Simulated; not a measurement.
# K2Au2S2, PBEsol: a self-consistent calculation at fixed positions

Program: an electronic-structure code (development build), plane waves with its own PAW datasets. The cell is a known structure type with other elements put in, at an estimated volume, with no exact symmetry. It was generated, and needn't be a real material.

## Input

Lengths are in Å, energies in eV and positions fractional. Keys for the starting density, mixing and convergence are left out.

```yaml
crystal:
  lattice:
    - [3.09483621, 3.85246722, 0.08345094]
    - [3.03955571, -3.8080738, 0.02444562]
    - [-0.11159335, -0.04900839, -6.49997281]
  atoms:
    - { symbol: K, position: [0.36473, 0.649231, 0.754974] }
    - { symbol: K, position: [0.636747, 0.424559, 0.245136] }
    - { symbol: Au, position: [0.991056, 0.961556, 0.995331] }
    - { symbol: Au, position: [0.024909, 0.013977, 0.502294] }
    - { symbol: S, position: [0.821221, 0.206956, 0.751306] }
    - { symbol: S, position: [0.216349, 0.808904, 0.258062] }
kpoints:
  mp_grid: { grid: [4, 4, 3], shift: [0.5, 0.0, 0.5] }
magnetization:
  spin_polarized: false
scf:
  occupations: { method: methfessel_paxton, width: 0.2274 }
hamiltonian:
  pseudopotentials: { kind: paw }
  xc: pbesol
basis:
  ecutwfc: 420
```

## Result

- Free energy: -30820.0398 eV per cell, -5136.6733 eV per atom (its zero depends on the PAW datasets)
- Energy extrapolated to zero smearing: -30820.0398 eV per cell
- Valence electrons: 68
- k-points at the start of the run: 24
- Spin: not polarised

Electrons near each atom are the smooth valence density's integral over a sphere (radii in Å: K 1.40, Au 1.40, S 1.32). The spheres may overlap, only waves up to 11 Å⁻¹ are summed, and the values aren't ionic charges.

| Atom | Electrons |
|---|---|
| K 1 | 7.87 |
| K 2 | 7.85 |
| Au 3 | 18.10 |
| Au 4 | 18.12 |
| S 5 | 5.59 |
| S 6 | 5.64 |

Long-wave Fourier components of the smooth valence density, as the integral over the cell of the density times exp(-iG·r), in electrons:

| h k l | d, Å | Re | Im |
|---|---|---|---|
| 0 0 1 | 6.497 | 0.24 | 0.75 |
| 1 0 0 | 4.820 | 24.8 | -1.85 |
| 0 1 0 | 4.754 | 23.2 | 4.60 |
| 1 0 -1 | 3.940 | -2.35 | 1.82 |
| 0 1 -1 | 3.869 | 0.07 | 2.40 |
| 1 -1 0 | 3.830 | 21.8 | -3.10 |
| 1 0 1 | 3.805 | 2.18 | 4.56 |
| 0 1 1 | 3.805 | -1.52 | 6.49 |
| 1 -1 -1 | 3.321 | 14.1 | 0.31 |
| 1 -1 1 | 3.278 | -14.1 | -3.02 |
| 0 0 2 | 3.248 | 8.06 | 0.75 |
| 1 1 0 | 3.066 | 37.8 | -2.60 |
| 1 1 -1 | 2.810 | 1.39 | 5.00 |
| 1 0 -2 | 2.740 | 25.5 | -1.34 |

This state isn't known to be the ground state.
